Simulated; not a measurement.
# Ga4S4, a composed functional: a self-consistent calculation at fixed positions

Program: an electronic-structure code (development build), plane waves with its own PAW datasets. The cell is strained, with displaced atoms. It was generated, and needn't be a real material.

## Input

Lengths are in Å, energies in eV and positions fractional. Keys for the starting density, mixing and convergence are left out.

```yaml
crystal:
  lattice:
    - [1.757516, 3.025515, 0.069787]
    - [-1.770684, 3.033118, 0.071258]
    - [-0.006357, 0.352078, 16.285149]
  atoms:
    - { symbol: Ga, position: [0.384935, 0.307225, 0.163223] }
    - { symbol: Ga, position: [0.678819, 0.643628, 0.659307] }
    - { symbol: Ga, position: [0.24008, 0.386564, 0.321249] }
    - { symbol: Ga, position: [0.68435, 0.707703, 0.836294] }
    - { symbol: S, position: [0.304587, 0.312286, 0.617916] }
    - { symbol: S, position: [0.723949, 0.604288, 0.100496] }
    - { symbol: S, position: [0.336615, 0.350216, 0.903228] }
    - { symbol: S, position: [0.63438, 0.711526, 0.397979] }
kpoints:
  mp_grid: { grid: [6, 6, 2], shift: [0.5, 0.5, 0.0] }
magnetization:
  spin_polarized: false
scf:
  occupations: { method: fermi_dirac }
  lower_state_search: "off"
hamiltonian:
  pseudopotentials: { kind: paw }
  xc: { exchange: { pbe: 0.65, slater: 0.35 }, correlation: lyp }
basis:
  ecutwfc: 420
```

## Result

- Free energy: -18524.6758 eV per cell, -2315.5845 eV per atom (its zero depends on the PAW datasets)
- Energy extrapolated to zero smearing: -18524.6748 eV per cell
- Valence electrons: 76
- k-points at the start of the run: 36
- Spin: not polarised

Electrons near each atom are the smooth valence density's integral over a sphere (radii in Å: Ga 1.40, S 1.32). The spheres may overlap, only waves up to 11 Å⁻¹ are summed, and the values aren't ionic charges.

| Atom | Electrons |
|---|---|
| Ga 1 | 12.37 |
| Ga 2 | 12.68 |
| Ga 3 | 12.15 |
| Ga 4 | 12.20 |
| S 5 | 5.75 |
| S 6 | 5.47 |
| S 7 | 5.42 |
| S 8 | 5.35 |

Long-wave Fourier components of the smooth valence density, as its integral over the cell times exp(-iG·r), in electrons:

| h k l | d, Å | Re | Im |
|---|---|---|---|
| 0 0 1 | 16.273 | 1.32 | -0.40 |
| 0 0 2 | 8.136 | -18.5 | -1.74 |
| 0 0 3 | 5.424 | 1.38 | 3.34 |
| 0 0 4 | 4.068 | -33.4 | -0.57 |
| 0 0 5 | 3.255 | -2.82 | -4.04 |
| 0 1 0 | 3.054 | -23.9 | 0.98 |
| 1 0 0 | 3.043 | -18.6 | 1.23 |
| 1 1 0 | 3.027 | -26.7 | 0.84 |
| 0 1 1 | 3.014 | -19.4 | 0.33 |
| 1 0 1 | 3.003 | -24.5 | 0.02 |
| 1 1 1 | 3.000 | 20.0 | 2.30 |
| 0 1 -1 | 2.989 | 22.1 | -4.00 |
| 1 0 -1 | 2.979 | 18.6 | 2.40 |
| 1 1 -1 | 2.952 | -19.1 | 4.71 |

This state isn't known to be the ground state.
